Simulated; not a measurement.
# YbGe2Al2, PBE +U: a self-consistent calculation at fixed positions

Program: an electronic-structure code (development build), plane waves with its own PAW datasets. The cell is strained, with displaced atoms. It was generated, and needn't be a real material.

## Input

Lengths are in Å, energies in eV and positions fractional. Keys for the starting density, mixing and convergence are left out.

```yaml
crystal:
  lattice:
    - [2.054698, 3.617833, 0.024347]
    - [-2.119471, 3.65523, -0.007318]
    - [0.053459, 0.016599, 7.001498]
  atoms:
    - { symbol: Yb, position: [0.040897, 0.979865, 0.958596] }
    - { symbol: Ge, position: [0.397959, 0.263243, 0.760024] }
    - { symbol: Ge, position: [0.663959, 0.638156, 0.29473] }
    - { symbol: Al, position: [0.321609, 0.382044, 0.352408] }
    - { symbol: Al, position: [0.646566, 0.66174, 0.60691] }
kpoints:
  mp_grid: { grid: [5, 5, 3], shift: [0.5, 0.0, 0.5] }
magnetization:
  spin_polarized: false
scf:
  occupations: { method: fermi_dirac, width: 0.0159 }
hamiltonian:
  pseudopotentials: { kind: paw }
  xc: pbe
  hubbard: { projectors: atomic, sites: [{ species: Yb, l: f, u_eff: 5.01 }] }
basis:
  ecutwfc: 420
```

## Result

- Free energy: -23459.8839 eV per cell, -4691.9768 eV per atom (its zero depends on the PAW datasets)
- Energy extrapolated to zero smearing: -23459.8838 eV per cell
- Valence electrons: 58
- k-points at the start of the run: 38
- Spin: not polarised

Electrons near each atom are the smooth valence density's integral over a sphere (radii in Å: Yb 1.40, Ge 1.40, Al 1.40). The spheres may overlap, only waves up to 11 Å⁻¹ are summed, and the values aren't ionic charges.

| Atom | Electrons |
|---|---|
| Yb 1 | 22.16 |
| Ge 2 | 13.23 |
| Ge 3 | 13.45 |
| Al 4 | 2.22 |
| Al 5 | 2.31 |

Eigenvalues of the Hubbard occupation matrices (for one spin):

- Yb 1 4f: 0.99 0.99 0.99 0.99 0.99 1.00 1.00

Long-wave Fourier components of the smooth valence density, as its integral over the cell times exp(-iG·r), in electrons:

| h k l | d, Å | Re | Im |
|---|---|---|---|
| 0 0 1 | 7.001 | 15.4 | 5.80 |
| 0 1 0 | 3.648 | 9.05 | -0.07 |
| 1 1 0 | 3.636 | 8.29 | -3.46 |
| 1 0 0 | 3.592 | 2.46 | -1.88 |
| 0 0 2 | 3.500 | -3.96 | 15.9 |
| 0 1 -1 | 3.250 | 2.54 | -11.0 |
| 1 1 1 | 3.233 | 0.93 | 3.36 |
| 0 1 1 | 3.221 | 35.1 | 9.16 |
| 1 1 -1 | 3.220 | 33.7 | -0.96 |
| 1 0 1 | 3.216 | 32.2 | -5.93 |
| 1 0 -1 | 3.176 | 2.67 | -8.27 |
| 0 1 -2 | 2.540 | 21.4 | 0.58 |
| 1 1 2 | 2.528 | 23.8 | 3.12 |
| 1 0 2 | 2.527 | 21.8 | -0.49 |

This state isn't known to be the ground state.
